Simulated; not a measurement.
# Se2KCrF, r2SCAN +U with spin-orbit coupling: a self-consistent calculation at fixed positions

Program: an electronic-structure code (development build), plane waves with its own PAW datasets. The cell is a crystal's, with a point defect. It was generated, and needn't be a real material.

## Input

Lengths are in Å, energies in eV and positions fractional. Keys for the starting density, mixing and convergence are left out.

```yaml
crystal:
  lattice:
    - [3.991003, 0.052404, -0.020926]
    - [-1.950119, 3.354934, 0.042107]
    - [-0.071051, -2.182853, 7.67192]
  atoms:
    - { symbol: Se, position: [0.291941, 0.559922, 0.821593] }
    - { symbol: Se, position: [0.724211, 0.460439, 0.16444] }
    - { symbol: K, position: [0.522268, 0.001989, 0.486544] }
    - { symbol: Cr, position: [0.989687, 0.991772, 0.993571], spin: 3, spin_axis: [0.9999, 0.01313, -0.00524] }
    - { symbol: F, position: [0.3859, 0.659906, 0.070867] }
kpoints:
  mp_grid: { grid: [5, 6, 3], shift: [0.0, 0.5, 0.0] }
magnetization:
  noncollinear: true
  spin_orbit: true
scf:
  occupations: { method: fermi_dirac, width: 0.0126 }
hamiltonian:
  pseudopotentials: { kind: paw_fr }
  xc: r2scan
  hubbard:
    projectors: all-electron-ortho-atomic
    sites: [{ species: Cr, l: d, u_eff: 6.83 }]
basis:
  ecutwfc: 500
```

## Result

- Free energy: -16679.3550 eV per cell, -3335.8710 eV per atom (its zero depends on the PAW datasets)
- Energy extrapolated to zero smearing: -16679.3550 eV per cell
- Valence electrons: 62
- k-points at the start of the run: 90
- Spin: spinor wavefunctions
- Total spin moment of the cell: about (4.0, 0.1, 0.0) μB

Electrons near each atom are the smooth valence density's integral over a sphere (radii in Å: Se 1.40, K 1.40, Cr 1.40, F 0.96). The spheres may overlap, only waves up to 11 Å⁻¹ are summed, and the values aren't ionic charges. The spin moments are the program's own, under a smooth weight round each atom that overlaps its neighbours', so an atom can show some of a neighbour's spin and they needn't add up to the total.

| Atom | Electrons | Spin moment (x, y, z), μB |
|---|---|---|
| Se 1 | 15.23 | -0.02, 0.00, 0.00 |
| Se 2 | 15.17 | -0.18, 0.00, 0.00 |
| K 3 | 7.82 | 0.00, 0.00, 0.00 |
| Cr 4 | 13.20 | 3.63, 0.05, -0.02 |
| F 5 | 6.83 | 0.27, 0.00, 0.00 |

Eigenvalues of the Hubbard occupation matrices (spin and orbital together):

- Cr 4 3d: 0.02 0.03 0.04 0.08 0.09 0.69 0.81 0.99 0.99 0.99

Long-wave Fourier components of the smooth valence density, as its integral over the cell times exp(-iG·r), in electrons:

| h k l | d, Å | Re | Im |
|---|---|---|---|
| 0 0 1 | 7.692 | 25.3 | -2.42 |
| 0 0 2 | 3.846 | 6.38 | -3.88 |
| 1 0 0 | 3.438 | -4.67 | -1.96 |
| 1 -1 0 | 3.369 | 1.35 | 6.23 |
| 0 1 -1 | 3.335 | -4.39 | 4.03 |
| 1 0 -1 | 3.329 | -9.06 | -3.99 |
| 0 1 0 | 3.260 | -9.43 | 6.53 |
| 1 -1 1 | 3.242 | -4.32 | 4.34 |
| 1 0 1 | 2.978 | 25.7 | -0.82 |
| 1 -1 -1 | 2.951 | 29.1 | 2.50 |
| 0 1 -2 | 2.893 | 25.2 | -3.05 |
| 1 0 -2 | 2.777 | -9.55 | -1.82 |
| 0 1 1 | 2.752 | -11.1 | 5.83 |
| 1 -1 2 | 2.711 | -8.07 | 2.87 |

This state isn't known to be the ground state.
